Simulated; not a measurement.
# Sr4H4Br4, r2SCAN: a self-consistent calculation at fixed positions

Program: an electronic-structure code (development build), plane waves with its own PAW datasets. The cell is strained, with displaced atoms. It was generated, and needn't be a real material.

## Input

Lengths are in Å, energies in eV and positions fractional. Keys for the starting density, mixing and convergence are left out.

```yaml
crystal:
  lattice:
    - [8.55563, 0.004033, 0.004376]
    - [0.002017, 4.290969, -0.00475]
    - [0.00375, -0.00814, 7.321391]
  atoms:
    - { symbol: Sr, position: [0.020575, 0.501158, 0.142472] }
    - { symbol: Sr, position: [0.481129, 0.494545, 0.160231] }
    - { symbol: Sr, position: [0.243403, 0.988744, 0.845058] }
    - { symbol: Sr, position: [0.74356, 0.995394, 0.847063] }
    - { symbol: H, position: [0.007226, 0.007448, 0.007354] }
    - { symbol: H, position: [0.502174, 0.9919, 0.007936] }
    - { symbol: H, position: [0.279174, 0.470459, 0.986294] }
    - { symbol: H, position: [0.751282, 0.477849, 0.018797] }
    - { symbol: Br, position: [0.00704, 0.515961, 0.689703] }
    - { symbol: Br, position: [0.505689, 0.525831, 0.69424] }
    - { symbol: Br, position: [0.258458, 0.997341, 0.319239] }
    - { symbol: Br, position: [0.747105, 0.039975, 0.337064] }
kpoints:
  mp_grid: { grid: [2, 4, 3], shift: [0.0, 0.0, 0.5] }
magnetization:
  spin_polarized: false
scf:
  occupations: { method: fermi_dirac }
  lower_state_search: "off"
hamiltonian:
  pseudopotentials: { kind: paw }
  xc: r2scan
basis:
  ecutwfc: 500
```

## Result

- Free energy: -25473.9600 eV per cell, -2122.8300 eV per atom (its zero depends on the PAW datasets)
- Energy extrapolated to zero smearing: -25473.9600 eV per cell
- Valence electrons: 72
- k-points at the start of the run: 14
- Spin: not polarised

Electrons near each atom are the smooth valence density's integral over a sphere (radii in Å: Sr 1.40, H 0.66, Br 1.40). The spheres may overlap, only waves up to 11 Å⁻¹ are summed, and the values aren't ionic charges.

| Atom | Electrons |
|---|---|
| Sr 1 | 8.01 |
| Sr 2 | 8.05 |
| Sr 3 | 8.03 |
| Sr 4 | 7.99 |
| H 5 | 0.70 |
| H 6 | 0.69 |
| H 7 | 0.72 |
| H 8 | 0.67 |
| Br 9 | 6.14 |
| Br 10 | 6.15 |
| Br 11 | 6.16 |
| Br 12 | 6.10 |

Long-wave Fourier components of the smooth valence density, as the integral over the cell of the density times exp(-iG·r), in electrons:

| h k l | d, Å | Re | Im |
|---|---|---|---|
| 1 0 0 | 8.556 | -0.68 | -2.13 |
| 0 0 1 | 7.321 | 13.3 | 0.68 |
| 1 0 1 | 5.566 | -0.91 | -0.81 |
| 1 0 -1 | 5.560 | 1.93 | -2.39 |
| 0 1 0 | 4.291 | -0.05 | 0.30 |
| 2 0 0 | 4.278 | -0.30 | -1.37 |
| 1 1 0 | 3.837 | 1.16 | 1.28 |
| 1 -1 0 | 3.834 | -1.41 | 1.39 |
| 0 1 -1 | 3.706 | 1.40 | -4.17 |
| 0 1 1 | 3.698 | -3.42 | 4.28 |
| 2 0 1 | 3.695 | 2.56 | -4.28 |
| 2 0 -1 | 3.692 | -0.66 | 3.56 |
| 0 0 2 | 3.661 | -14.1 | 0.99 |
| 1 1 -1 | 3.401 | -1.53 | 1.33 |

This state isn't known to be the ground state.
